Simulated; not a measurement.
# W4Ga4, a composed functional: a self-consistent calculation at fixed positions

Program: an electronic-structure code (development build), plane waves with its own PAW datasets. The cell is a known structure type with other elements put in, at an estimated volume. It was generated, and needn't be a real material.

## Input

Lengths are in Å, energies in eV and positions fractional. Keys for the starting density, mixing and convergence are left out.

```yaml
crystal:
  lattice:
    - [0.0, 3.55334539, 0.0]
    - [3.55334539, 0.0, 0.0]
    - [1.77667269, 1.77667269, -9.65620168]
  atoms:
    - { symbol: W, position: [0.197, 0.197, 0.606] }
    - { symbol: W, position: [0.947, 0.447, 0.106] }
    - { symbol: W, position: [0.553, 0.053, 0.894] }
    - { symbol: W, position: [0.803, 0.803, 0.394] }
    - { symbol: Ga, position: [0.352, 0.352, 0.296] }
    - { symbol: Ga, position: [0.102, 0.602, 0.796] }
    - { symbol: Ga, position: [0.398, 0.898, 0.204] }
    - { symbol: Ga, position: [0.648, 0.648, 0.704] }
kpoints:
  mp_grid: { grid: [5, 5, 2], shift: [0.0, 0.0, 0.0] }
magnetization:
  spin_polarized: false
scf:
  occupations: { method: methfessel_paxton, width: 0.0901 }
  lower_state_search: "off"
hamiltonian:
  pseudopotentials: { kind: paw }
  xc:
    exchange: { pbe: { weight: 1.0, kappa: 1.14, mu: 0.1243 } }
    correlation: pbesol
basis:
  ecutwfc: 420
```

## Result

- Free energy: -56010.9214 eV per cell, -7001.3652 eV per atom (its zero depends on the PAW datasets)
- Energy extrapolated to zero smearing: -56010.9207 eV per cell
- Valence electrons: 108
- k-points at the start of the run: 18
- Spin: not polarised

Electrons near each atom are the smooth valence density's integral over a sphere (radii in Å: W 1.40, Ga 1.40). The spheres may overlap, only waves up to 11 Å⁻¹ are summed, and the values aren't ionic charges.

| Atom | Electrons |
|---|---|
| W 1 | 12.36 |
| W 2 | 12.36 |
| W 3 | 12.36 |
| W 4 | 12.36 |
| Ga 5 | 13.52 |
| Ga 6 | 13.52 |
| Ga 7 | 13.52 |
| Ga 8 | 13.52 |

Long-wave Fourier components of the smooth valence density, as its integral over the cell times exp(-iG·r), in electrons:

| h k l | d, Å | Re | Im |
|---|---|---|---|
| 0 0 2 | 4.828 | -27.0 | 0.00 |
| 0 1 1 | 3.495 | -6.16 | -6.16 |
| 1 0 1 | 3.495 | -6.16 | 6.16 |
| 0 1 0 | 3.495 | -6.16 | 6.16 |
| 1 0 0 | 3.495 | -6.16 | -6.16 |
| 0 1 -1 | 3.111 | 4.62 | 4.62 |
| 1 0 -1 | 3.111 | 4.62 | -4.62 |
| 0 1 2 | 3.111 | 4.62 | -4.62 |
| 1 0 2 | 3.111 | 4.62 | 4.62 |
| 0 1 -2 | 2.615 | 13.3 | -13.3 |
| 1 0 -2 | 2.615 | 13.3 | 13.3 |
| 0 1 3 | 2.615 | 13.3 | 13.3 |
| 1 0 3 | 2.615 | 13.3 | -13.3 |
| 1 1 0 | 2.432 | -26.2 | 0.00 |

This state isn't known to be the ground state.
